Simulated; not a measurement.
# Ag2Be4, r2SCAN: a self-consistent calculation at fixed positions

Program: an electronic-structure code (development build), plane waves with its own PAW datasets. The cell is a known structure type with other elements put in, at an estimated volume, with no exact symmetry. It was generated, and needn't be a real material.

## Input

Lengths are in Å, energies in eV and positions fractional. Keys for the starting density, mixing and convergence are left out.

```yaml
crystal:
  lattice:
    - [-0.01196488, 3.22691238, 3.26026273]
    - [3.15627244, 0.005193, 3.24310485]
    - [3.12169518, 3.17517724, 0.03976927]
  atoms:
    - { symbol: Ag, position: [0.982161, 0.034712, 0.974055] }
    - { symbol: Ag, position: [0.252897, 0.285922, 0.189444] }
    - { symbol: Be, position: [0.625901, 0.617627, 0.637186] }
    - { symbol: Be, position: [0.108166, 0.651338, 0.60802] }
    - { symbol: Be, position: [0.637759, 0.610162, 0.119658] }
    - { symbol: Be, position: [0.641155, 0.124421, 0.605004] }
kpoints:
  mp_grid: { grid: [5, 5, 5], shift: [0.5, 0.5, 0.5] }
magnetization:
  spin_polarized: false
scf:
  occupations: { method: fermi_dirac }
  lower_state_search: "off"
hamiltonian:
  pseudopotentials: { kind: paw }
  xc: r2scan
basis:
  ecutwfc: 500
```

## Result

- Free energy: -15580.8153 eV per cell, -2596.8026 eV per atom (its zero depends on the PAW datasets)
- Energy extrapolated to zero smearing: -15580.8039 eV per cell
- Valence electrons: 46
- k-points at the start of the run: 63
- Spin: not polarised

Electrons near each atom are the smooth valence density's integral over a sphere (radii in Å: Ag 1.40, Be 1.31). The spheres may overlap, only waves up to 11 Å⁻¹ are summed, and the values aren't ionic charges.

| Atom | Electrons |
|---|---|
| Ag 1 | 18.36 |
| Ag 2 | 18.36 |
| Be 3 | 2.15 |
| Be 4 | 2.11 |
| Be 5 | 2.15 |
| Be 6 | 2.14 |

Long-wave Fourier components of the smooth valence density, as its integral over the cell times exp(-iG·r), in electrons:

| h k l | d, Å | Re | Im |
|---|---|---|---|
| 1 0 0 | 3.716 | 12.9 | -11.2 |
| 1 1 1 | 3.696 | 11.2 | 13.6 |
| 0 1 0 | 3.690 | 9.50 | -15.8 |
| 0 0 1 | 3.636 | 18.0 | -9.70 |
| 1 1 0 | 3.231 | 0.47 | 1.80 |
| 1 0 1 | 3.198 | 0.18 | -1.11 |
| 0 1 1 | 3.145 | -0.13 | -2.74 |
| 2 1 1 | 2.293 | 19.6 | 2.78 |
| 1 2 1 | 2.262 | 19.3 | -2.42 |
| 1 -1 0 | 2.259 | 18.7 | 5.06 |
| 0 1 -1 | 2.253 | 17.0 | -9.12 |
| 1 0 -1 | 2.245 | 18.5 | -4.26 |
| 1 1 2 | 2.226 | 17.6 | 6.85 |
| 2 2 1 | 1.953 | 7.13 | -8.36 |

This state isn't known to be the ground state.
